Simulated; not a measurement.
# Dy2P2O8, r2SCAN: a self-consistent calculation at fixed positions

Program: an electronic-structure code (development build), plane waves with its own PAW datasets. The cell is a slab in vacuum. It was generated, and needn't be a real material.

## Input

Lengths are in Å, energies in eV and positions fractional. Keys for the starting density, mixing and convergence are left out.

```yaml
crystal:
  lattice:
    - [5.696739, 0.0, 0.0]
    - [2.584294, 5.140194, 0.0]
    - [0.0, 0.0, 15.771161]
  atoms:
    - { symbol: Dy, position: [0.250553, 0.504813, 0.231864] }
    - { symbol: Dy, position: [0.244522, 0.992715, 0.076493] }
    - { symbol: P, position: [0.758272, 0.490937, 0.081115] }
    - { symbol: P, position: [0.754906, 0.001918, 0.231099] }
    - { symbol: O, position: [0.823561, 0.25104, 0.023312] }
    - { symbol: O, position: [0.830095, 0.74612, 0.286516] }
    - { symbol: O, position: [0.993032, 0.429397, 0.131552] }
    - { symbol: O, position: [0.985374, 0.928722, 0.177158] }
    - { symbol: O, position: [0.680604, 0.243641, 0.28584] }
    - { symbol: O, position: [0.510596, 0.569059, 0.131777] }
    - { symbol: O, position: [0.497684, 0.073734, 0.180656] }
    - { symbol: O, position: [0.666455, 0.752666, 0.025378] }
kpoints:
  mp_grid: { grid: [4, 4, 1], shift: [0.0, 0.0, 0.0] }
magnetization:
  spin_polarized: false
scf:
  occupations: { method: fermi_dirac }
  lower_state_search: standard
hamiltonian:
  pseudopotentials: { kind: paw }
  xc: r2scan
basis:
  ecutwfc: 500
```

## Result

- Free energy: -27306.3405 eV per cell, -2275.5284 eV per atom (its zero depends on the PAW datasets)
- Energy extrapolated to zero smearing: -27306.0790 eV per cell
- Valence electrons: 98
- k-points at the start of the run: 10
- Spin: not polarised

Electrons near each atom are the smooth valence density's integral over a sphere (radii in Å: Dy 1.40, P 1.39, O 0.95). The spheres may overlap, only waves up to 11 Å⁻¹ are summed, and the values aren't ionic charges.

| Atom | Electrons |
|---|---|
| Dy 1 | 17.74 |
| Dy 2 | 17.73 |
| P 3 | 10.04 |
| P 4 | 10.00 |
| O 5 | 5.87 |
| O 6 | 5.82 |
| O 7 | 6.04 |
| O 8 | 6.05 |
| O 9 | 5.90 |
| O 10 | 6.00 |
| O 11 | 5.94 |
| O 12 | 5.81 |

Long-wave Fourier components of the smooth valence density, as its integral over the cell times exp(-iG·r), in electrons:

| h k l | d, Å | Re | Im |
|---|---|---|---|
| 0 0 1 | 15.771 | 46.5 | -68.3 |
| 0 0 2 | 7.886 | -16.8 | -42.5 |
| 0 0 3 | 5.257 | -7.13 | -1.60 |
| 0 1 0 | 5.140 | 0.07 | 0.90 |
| 1 0 0 | 5.090 | 0.72 | -4.84 |
| 0 1 1 | 4.887 | 8.25 | 5.76 |
| 0 1 -1 | 4.887 | 6.99 | -4.77 |
| 1 1 0 | 4.873 | 1.75 | -0.07 |
| 1 0 1 | 4.844 | -6.45 | -5.41 |
| 1 0 -1 | 4.844 | 7.05 | -4.38 |
| 1 1 1 | 4.656 | 16.1 | -22.6 |
| 1 1 -1 | 4.656 | -13.5 | -20.9 |
| 0 1 2 | 4.306 | 15.0 | -5.26 |
| 0 1 -2 | 4.306 | 13.9 | 5.28 |

This state isn't known to be the ground state.
